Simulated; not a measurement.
# Zn6P4, LDA: a self-consistent calculation at fixed positions

Program: an electronic-structure code (development build), plane waves with its own PAW datasets. The cell is a slab in vacuum. It was generated, and needn't be a real material.

## Input

Lengths are in Å, energies in eV and positions fractional. Keys for the starting density, mixing and convergence are left out.

```yaml
crystal:
  lattice:
    - [5.327024, 0.0, 0.0]
    - [-0.062061, 5.657961, 0.0]
    - [0.0, 0.0, 21.71192242]
  atoms:
    - { symbol: Zn, position: [0.48769, 0.466946, 0.60851002] }
    - { symbol: Zn, position: [0.484829, 0.010883, 0.59726856] }
    - { symbol: Zn, position: [0.043131, 0.482792, 0.46806365] }
    - { symbol: Zn, position: [0.968729, 0.510402, 0.59974739] }
    - { symbol: Zn, position: [0.976069, 0.99939, 0.48087626] }
    - { symbol: Zn, position: [0.490335, 0.008231, 0.47814602] }
    - { symbol: P, position: [0.227174, 0.292352, 0.39148998] }
    - { symbol: P, position: [0.792301, 0.706303, 0.41077677] }
    - { symbol: P, position: [0.721574, 0.273384, 0.52727269] }
    - { symbol: P, position: [0.271844, 0.804407, 0.53856556] }
kpoints:
  mp_grid: { grid: [4, 3, 1], shift: [0.0, 0.5, 0.0] }
magnetization:
  spin_polarized: false
scf:
  occupations: { method: fermi_dirac, width: 0.0175 }
  lower_state_search: "off"
hamiltonian:
  pseudopotentials: { kind: paw }
  xc: lda
efield:
  axis: 3
  dipole_correction: true
  amplitude: 0.061
basis:
  ecutwfc: 420
```

## Result

- Free energy: -22373.7964 eV per cell, -2237.3796 eV per atom (its zero depends on the PAW datasets)
- Energy extrapolated to zero smearing: -22373.7956 eV per cell
- Valence electrons: 92
- k-points at the start of the run: 7
- Spin: not polarised

Electrons near each atom are the smooth valence density's integral over a sphere (radii in Å: Zn 1.40, P 1.39). The spheres may overlap, only waves up to 11 Å⁻¹ are summed, and the values aren't ionic charges.

| Atom | Electrons |
|---|---|
| Zn 1 | 11.19 |
| Zn 2 | 11.51 |
| Zn 3 | 11.65 |
| Zn 4 | 11.10 |
| Zn 5 | 11.56 |
| Zn 6 | 11.74 |
| P 7 | 4.06 |
| P 8 | 4.16 |
| P 9 | 4.75 |
| P 10 | 5.02 |

Long-wave Fourier components of the smooth valence density, as its integral over the cell times exp(-iG·r), in electrons:

| h k l | d, Å | Re | Im |
|---|---|---|---|
| 0 0 1 | 21.712 | -81.4 | 12.1 |
| 0 0 2 | 10.856 | 54.4 | -17.8 |
| 0 0 3 | 7.237 | -22.8 | 13.5 |
| 0 1 0 | 5.658 | -1.03 | -4.07 |
| 0 1 1 | 5.475 | -1.22 | -2.63 |
| 0 1 -1 | 5.475 | -2.33 | 9.27 |
| 0 0 4 | 5.428 | -1.15 | -0.41 |
| 1 0 0 | 5.327 | -0.27 | -1.75 |
| 1 0 1 | 5.173 | -2.23 | -7.90 |
| 1 0 -1 | 5.173 | -0.87 | 10.7 |
| 0 1 2 | 5.017 | 7.74 | 7.61 |
| 0 1 -2 | 5.017 | 9.62 | -10.7 |
| 1 0 2 | 4.782 | 6.98 | 14.5 |
| 1 0 -2 | 4.782 | 5.12 | -15.7 |

This state isn't known to be the ground state.
